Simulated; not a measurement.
# Se3TiY, HSE06: a self-consistent calculation at fixed positions

Program: an electronic-structure code (development build), plane waves with its own PAW datasets. The cell is a crystal's, with a point defect. It was generated, and needn't be a real material.

## Input

Lengths are in Å, energies in eV and positions fractional. Keys for the starting density, mixing and convergence are left out.

```yaml
crystal:
  lattice:
    - [6.231529, -0.031112, -0.025317]
    - [-0.018713, 3.786023, -0.007265]
    - [-0.025732, -0.012277, 6.392922]
  atoms:
    - { symbol: Se, position: [0.279548, 0.982691, 0.343315], spin: 0.0 }
    - { symbol: Se, position: [0.721837, 0.077983, 0.646933], spin: 0.0 }
    - { symbol: Ti, position: [0.993509, 0.953409, 0.015419], spin: 1.0 }
    - { symbol: Se, position: [0.237115, 0.508901, 0.833953], spin: 0.0 }
    - { symbol: "Y", position: [0.974948, 0.551725, 0.509355], spin: 0.0 }
kpoints:
  mp_grid: { grid: [2, 3, 2], shift: [0, 0, 0] }
magnetization:
  spin_polarized: true
scf:
  occupations: { method: fermi_dirac, width: 0.0195 }
hamiltonian:
  pseudopotentials: { kind: paw }
  xc: hse06
basis:
  ecutwfc: 420
```

## Result

The hybrid ran on the mesh above. Its free energy and density were then corrected to a 3×5×3 mesh, by adding the change that a PBE run showed between the two meshes.

- Free energy: -22766.1968 eV per cell, -4553.2394 eV per atom (its zero depends on the PAW datasets)
- Valence electrons: 71
- k-points at the start of the run: 8
- Spin: collinear
- Total spin moment of the cell: about 1.0 μB

Electrons near each atom are the smooth valence density's integral over a sphere (radii in Å: Se 1.40, Ti 1.40, Y 1.40). The spheres may overlap, only waves up to 11 Å⁻¹ are summed, and the values aren't ionic charges. The spin moments are the program's own, from other spheres that don't overlap.

| Atom | Electrons | Spin moment, μB |
|---|---|---|
| Se 1 | 14.98 | -0.08 |
| Se 2 | 15.14 | -0.03 |
| Ti 3 | 10.45 | 0.94 |
| Se 4 | 15.02 | -0.13 |
| Y 5 | 9.03 | 0.01 |

Long-wave Fourier components of the smooth valence density, as its integral over the cell times exp(-iG·r), in electrons:

| h k l | d, Å | Re | Im |
|---|---|---|---|
| 0 0 1 | 6.393 | -8.25 | 11.7 |
| 1 0 0 | 6.231 | 14.9 | -12.9 |
| 1 0 -1 | 4.480 | 15.2 | -9.06 |
| 1 0 1 | 4.444 | -5.22 | -7.51 |
| 0 1 0 | 3.786 | 12.8 | 0.73 |
| 0 1 -1 | 3.263 | -10.5 | 15.6 |
| 0 1 1 | 3.252 | -0.65 | -9.08 |
| 1 -1 0 | 3.250 | -9.63 | 4.85 |
| 1 1 0 | 3.221 | 4.10 | 14.3 |
| 0 0 2 | 3.196 | -0.15 | 7.30 |
| 2 0 0 | 3.116 | -19.2 | 0.34 |
| 1 -1 -1 | 2.898 | 40.4 | 11.4 |
| 1 -1 1 | 2.896 | -8.25 | 1.39 |
| 1 1 -1 | 2.885 | 35.4 | 4.40 |

This state isn't known to be the ground state.
